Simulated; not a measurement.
# S4Se4, a composed functional: a self-consistent calculation at fixed positions

Program: an electronic-structure code (development build), plane waves with its own PAW datasets. The cell is a known structure type with other elements put in, at an estimated volume. It was generated, and needn't be a real material.

## Input

Lengths are in Å, energies in eV and positions fractional. Keys for the starting density, mixing and convergence are left out.

```yaml
crystal:
  lattice:
    - [-13.224613, 0.0, 0.0]
    - [0.0, -3.169621, 2.495183]
    - [0.0, 3.169621, 2.495183]
  atoms:
    - { symbol: S, position: [0.83361, 0.9389, 0.0611] }
    - { symbol: S, position: [0.16639, 0.0611, 0.9389] }
    - { symbol: S, position: [0.66639, 0.4389, 0.5611] }
    - { symbol: S, position: [0.33361, 0.5611, 0.4389] }
    - { symbol: Se, position: [0.94816, 0.1849, 0.4403] }
    - { symbol: Se, position: [0.05184, 0.4403, 0.1849] }
    - { symbol: Se, position: [0.55184, 0.6849, 0.9403] }
    - { symbol: Se, position: [0.44816, 0.9403, 0.6849] }
kpoints:
  mp_grid: { grid: [1, 3, 3], shift: [0, 0, 0] }
magnetization:
  spin_polarized: false
scf:
  occupations: { method: fermi_dirac, width: 0.0316 }
hamiltonian:
  pseudopotentials: { kind: paw }
  xc:
    exchange: hjs_pbesol
    correlation: pbesol
    exx: { coeff: 0.285, omega: 0.287 }
basis:
  ecutwfc: 420
```

## Result

The hybrid ran on the mesh above. Its free energy and density were then corrected to a 2×5×5 mesh, by adding the change that a PBEsol run showed between the two meshes.

- Free energy: -25319.6987 eV per cell, -3164.9623 eV per atom (its zero depends on the PAW datasets)
- Valence electrons: 88
- k-points at the start of the run: 4
- Spin: not polarised

Electrons near each atom are the smooth valence density's integral over a sphere (radii in Å: S 1.32, Se 1.40). The spheres may overlap, only waves up to 11 Å⁻¹ are summed, and the values aren't ionic charges.

| Atom | Electrons |
|---|---|
| S 1 | 5.07 |
| S 2 | 5.07 |
| S 3 | 5.07 |
| S 4 | 5.07 |
| Se 5 | 15.21 |
| Se 6 | 15.21 |
| Se 7 | 15.21 |
| Se 8 | 15.21 |

Long-wave Fourier components of the smooth valence density, as its integral over the cell times exp(-iG·r), in electrons:

| h k l | d, Å | Re | Im |
|---|---|---|---|
| 2 0 0 | 6.612 | 36.0 | 0.00 |
| 1 0 1 | 3.759 | -5.79 | -29.5 |
| 1 0 -1 | 3.759 | -5.79 | 29.5 |
| 1 1 0 | 3.759 | -5.79 | -29.5 |
| 1 -1 0 | 3.759 | -5.79 | 29.5 |
| 2 0 1 | 3.373 | -3.82 | -18.5 |
| 2 0 -1 | 3.373 | 3.82 | -18.5 |
| 2 1 0 | 3.373 | 3.82 | 18.5 |
| 2 -1 0 | 3.373 | -3.82 | 18.5 |
| 4 0 0 | 3.306 | 5.97 | 0.00 |
| 0 1 -1 | 3.170 | 6.17 | 0.00 |
| 1 1 -1 | 3.082 | -20.2 | 0.00 |
| 1 -1 1 | 3.082 | 20.2 | 0.00 |
| 3 0 1 | 2.930 | -15.3 | -15.2 |

This state isn't known to be the ground state.
